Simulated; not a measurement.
# Pt4Y2Si4, r2SCAN: a self-consistent calculation at fixed positions

Program: an electronic-structure code (development build), plane waves with its own PAW datasets. The cell is a known structure type with other elements put in, at an estimated volume. It was generated, and needn't be a real material.

## Input

Lengths are in Å, energies in eV and positions fractional. Keys for the starting density, mixing and convergence are left out.

```yaml
crystal:
  lattice:
    - [4.167378, 0.0, 0.0]
    - [0.0, 4.167378, 0.0]
    - [0.0, 0.0, 9.94767]
  atoms:
    - { symbol: Pt, position: [0.75, 0.25, 0.0] }
    - { symbol: Pt, position: [0.25, 0.75, 0.0] }
    - { symbol: Pt, position: [0.25, 0.25, 0.626] }
    - { symbol: Pt, position: [0.75, 0.75, 0.374] }
    - { symbol: "Y", position: [0.25, 0.25, 0.252] }
    - { symbol: "Y", position: [0.75, 0.75, 0.748] }
    - { symbol: Si, position: [0.75, 0.25, 0.5] }
    - { symbol: Si, position: [0.25, 0.75, 0.5] }
    - { symbol: Si, position: [0.25, 0.25, 0.867] }
    - { symbol: Si, position: [0.75, 0.75, 0.133] }
kpoints:
  mp_grid: { grid: [4, 4, 2], shift: [0.5, 0.5, 0.0] }
magnetization:
  spin_polarized: false
scf:
  occupations: { method: fermi_dirac, width: 0.0221 }
  lower_state_search: "off"
hamiltonian:
  pseudopotentials: { kind: paw }
  xc: r2scan
basis:
  ecutwfc: 500
```

## Result

- Free energy: -60434.5865 eV per cell, -6043.4587 eV per atom (its zero depends on the PAW datasets)
- Energy extrapolated to zero smearing: -60434.5808 eV per cell
- Valence electrons: 110
- k-points at the start of the run: 6
- Spin: not polarised

Electrons near each atom are the smooth valence density's integral over a sphere (radii in Å: Pt 1.40, Y 1.40, Si 1.40). The spheres may overlap, only waves up to 11 Å⁻¹ are summed, and the values aren't ionic charges.

| Atom | Electrons |
|---|---|
| Pt 1 | 17.25 |
| Pt 2 | 17.25 |
| Pt 3 | 17.44 |
| Pt 4 | 17.44 |
| Y 5 | 8.80 |
| Y 6 | 8.80 |
| Si 7 | 3.75 |
| Si 8 | 3.75 |
| Si 9 | 3.83 |
| Si 10 | 3.83 |

Long-wave Fourier components of the smooth valence density, as its integral over the cell times exp(-iG·r), in electrons:

| h k l | d, Å | Re | Im |
|---|---|---|---|
| 0 0 1 | 9.948 | 7.61 | 0.00 |
| 0 0 2 | 4.974 | 17.7 | 0.00 |
| 0 1 1 | 3.844 | 8.14 | 0.00 |
| 0 1 -1 | 3.844 | -8.14 | 0.00 |
| 1 0 1 | 3.844 | 8.14 | 0.00 |
| 1 0 -1 | 3.844 | -8.14 | 0.00 |
| 0 0 3 | 3.316 | 36.3 | 0.00 |
| 0 1 2 | 3.194 | -20.2 | 0.00 |
| 0 1 -2 | 3.194 | 20.2 | 0.00 |
| 1 0 2 | 3.194 | -20.2 | 0.00 |
| 1 0 -2 | 3.194 | 20.2 | 0.00 |
| 1 1 0 | 2.947 | -10.0 | 0.00 |
| 1 -1 0 | 2.947 | 10.0 | 0.00 |
| 1 1 1 | 2.825 | 32.1 | 0.00 |

This state isn't known to be the ground state.
